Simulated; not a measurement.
# Mo4Se8GaHf, PBE: a self-consistent calculation at fixed positions

Program: an electronic-structure code (development build), plane waves with its own PAW datasets. The cell is a crystal's, with a point defect. It was generated, and needn't be a real material.

## Input

Lengths are in Å, energies in eV and positions fractional. Keys for the starting density, mixing and convergence are left out.

```yaml
crystal:
  lattice:
    - [0.002219, 5.27975, 5.284823]
    - [5.297562, -0.002586, 5.289628]
    - [5.289896, 5.276889, 0.005079]
  atoms:
    - { symbol: Mo, position: [0.399016, 0.405455, 0.402681] }
    - { symbol: Mo, position: [0.791504, 0.406386, 0.408442] }
    - { symbol: Mo, position: [0.3997, 0.384219, 0.798965] }
    - { symbol: Mo, position: [0.411318, 0.796628, 0.401653] }
    - { symbol: Se, position: [0.628711, 0.631319, 0.631065] }
    - { symbol: Se, position: [0.097857, 0.649287, 0.618752] }
    - { symbol: Se, position: [0.647851, 0.62799, 0.090866] }
    - { symbol: Se, position: [0.629962, 0.11646, 0.63183] }
    - { symbol: Se, position: [0.134394, 0.134641, 0.129702] }
    - { symbol: Se, position: [0.578078, 0.137012, 0.141934] }
    - { symbol: Se, position: [0.138151, 0.124079, 0.595718] }
    - { symbol: Se, position: [0.146797, 0.587095, 0.136029] }
    - { symbol: Ga, position: [0.996701, 0.997817, 0.995779] }
    - { symbol: Hf, position: [0.87562, 0.890574, 0.364058] }
kpoints:
  mp_grid: { grid: [3, 3, 3], shift: [0.5, 0.5, 0.5] }
magnetization:
  spin_polarized: false
scf:
  occupations: { method: fermi_dirac }
  lower_state_search: "off"
hamiltonian:
  pseudopotentials: { kind: paw }
  xc: pbe
basis:
  ecutwfc: 420
```

## Result

- Free energy: -83085.6020 eV per cell, -5934.6859 eV per atom (its zero depends on the PAW datasets)
- Energy extrapolated to zero smearing: -83085.4732 eV per cell
- Valence electrons: 223
- k-points at the start of the run: 14
- Spin: not polarised

Electrons near each atom are the smooth valence density's integral over a sphere (radii in Å: Mo 1.40, Se 1.40, Ga 1.40, Hf 1.40). The spheres may overlap, only waves up to 11 Å⁻¹ are summed, and the values aren't ionic charges.

| Atom | Electrons |
|---|---|
| Mo 1 | 12.64 |
| Mo 2 | 12.71 |
| Mo 3 | 12.68 |
| Mo 4 | 12.68 |
| Se 5 | 15.41 |
| Se 6 | 15.33 |
| Se 7 | 15.10 |
| Se 8 | 15.50 |
| Se 9 | 15.09 |
| Se 10 | 15.09 |
| Se 11 | 15.00 |
| Se 12 | 15.05 |
| Ga 13 | 12.53 |
| Hf 14 | 24.30 |

Long-wave Fourier components of the smooth valence density, as its integral over the cell times exp(-iG·r), in electrons:

| h k l | d, Å | Re | Im |
|---|---|---|---|
| 0 1 0 | 6.109 | 3.56 | 3.71 |
| 1 1 1 | 6.105 | -0.47 | -4.72 |
| 1 0 0 | 6.102 | -0.01 | 5.39 |
| 0 0 1 | 6.097 | -30.9 | -27.2 |
| 0 1 1 | 5.293 | 13.3 | -22.2 |
| 1 1 0 | 5.285 | 15.6 | 22.5 |
| 1 0 1 | 5.280 | 14.0 | -22.2 |
| 1 2 1 | 3.743 | 33.9 | 1.92 |
| 1 -1 0 | 3.740 | 36.6 | -3.85 |
| 1 0 -1 | 3.736 | -3.05 | 0.66 |
| 1 1 2 | 3.736 | -3.86 | -4.67 |
| 2 1 1 | 3.735 | 35.0 | -6.28 |
| 0 1 -1 | 3.735 | -5.11 | 0.00 |
| 0 2 1 | 3.193 | 27.3 | -28.0 |

This state isn't known to be the ground state.
